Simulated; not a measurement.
# Au4O8Zn2, PBE: a self-consistent calculation at fixed positions

Program: an electronic-structure code (development build), plane waves with its own PAW datasets. The cell is a known structure type with other elements put in, at an estimated volume. It was generated, and needn't be a real material.

## Input

Lengths are in Å, energies in eV and positions fractional. Keys for the starting density, mixing and convergence are left out.

```yaml
crystal:
  lattice:
    - [2.868731, 4.527232, 0.0]
    - [2.868731, -4.527232, 0.0]
    - [0.0, 0.0, -6.993206]
  atoms:
    - { symbol: Au, position: [0.1882, 0.8118, 0.75] }
    - { symbol: Au, position: [0.8118, 0.1882, 0.25] }
    - { symbol: O, position: [0.72758, 0.81244, 0.75] }
    - { symbol: O, position: [0.27242, 0.18756, 0.25] }
    - { symbol: O, position: [0.81244, 0.72758, 0.25] }
    - { symbol: O, position: [0.18756, 0.27242, 0.75] }
    - { symbol: O, position: [0.24929, 0.75071, 0.43598] }
    - { symbol: O, position: [0.75071, 0.24929, 0.93598] }
    - { symbol: O, position: [0.75071, 0.24929, 0.56402] }
    - { symbol: O, position: [0.24929, 0.75071, 0.06402] }
    - { symbol: Au, position: [0.5, 0.5, 0.0] }
    - { symbol: Au, position: [0.5, 0.5, 0.5] }
    - { symbol: Zn, position: [0.85361, 0.14639, 0.75] }
    - { symbol: Zn, position: [0.14639, 0.85361, 0.25] }
kpoints:
  mp_grid: { grid: [4, 4, 3], shift: [0.0, 0.0, 0.0] }
magnetization:
  spin_polarized: false
scf:
  occupations: { method: tetrahedron }
  lower_state_search: "off"
hamiltonian:
  pseudopotentials: { kind: paw }
  xc: pbe
basis:
  ecutwfc: 420
```

## Result

- Free energy: -63745.6799 eV per cell, -4553.2629 eV per atom (its zero depends on the PAW datasets)
- Valence electrons: 148
- k-points at the start of the run: 14
- Spin: not polarised

Electrons near each atom are the smooth valence density's integral over a sphere (radii in Å: Au 1.40, O 0.95, Zn 1.40). The spheres may overlap, only waves up to 11 Å⁻¹ are summed, and the values aren't ionic charges.

| Atom | Electrons |
|---|---|
| Au 1 | 17.54 |
| Au 2 | 17.54 |
| O 3 | 5.65 |
| O 4 | 5.65 |
| O 5 | 5.65 |
| O 6 | 5.65 |
| O 7 | 5.68 |
| O 8 | 5.68 |
| O 9 | 5.68 |
| O 10 | 5.68 |
| Au 11 | 17.49 |
| Au 12 | 17.49 |
| Zn 13 | 15.65 |
| Zn 14 | 15.65 |

Long-wave Fourier components of the smooth valence density, as its integral over the cell times exp(-iG·r), in electrons:

| h k l | d, Å | Re | Im |
|---|---|---|---|
| 0 1 0 | 4.846 | -4.24 | 0.00 |
| 1 0 0 | 4.846 | -4.24 | 0.00 |
| 1 -1 0 | 4.527 | 0.15 | 0.00 |
| 0 1 1 | 3.983 | -2.59 | 0.00 |
| 0 1 -1 | 3.983 | 2.59 | 0.00 |
| 1 0 1 | 3.983 | 2.59 | 0.00 |
| 1 0 -1 | 3.983 | -2.59 | 0.00 |
| 1 -1 1 | 3.800 | -8.66 | 0.00 |
| 1 -1 -1 | 3.800 | 8.66 | 0.00 |
| 0 0 2 | 3.497 | -23.8 | 0.00 |
| 1 1 0 | 2.869 | 61.0 | 0.00 |
| 0 1 2 | 2.836 | -42.3 | 0.00 |
| 0 1 -2 | 2.836 | -42.3 | 0.00 |
| 1 0 2 | 2.836 | -42.3 | 0.00 |

This state isn't known to be the ground state.
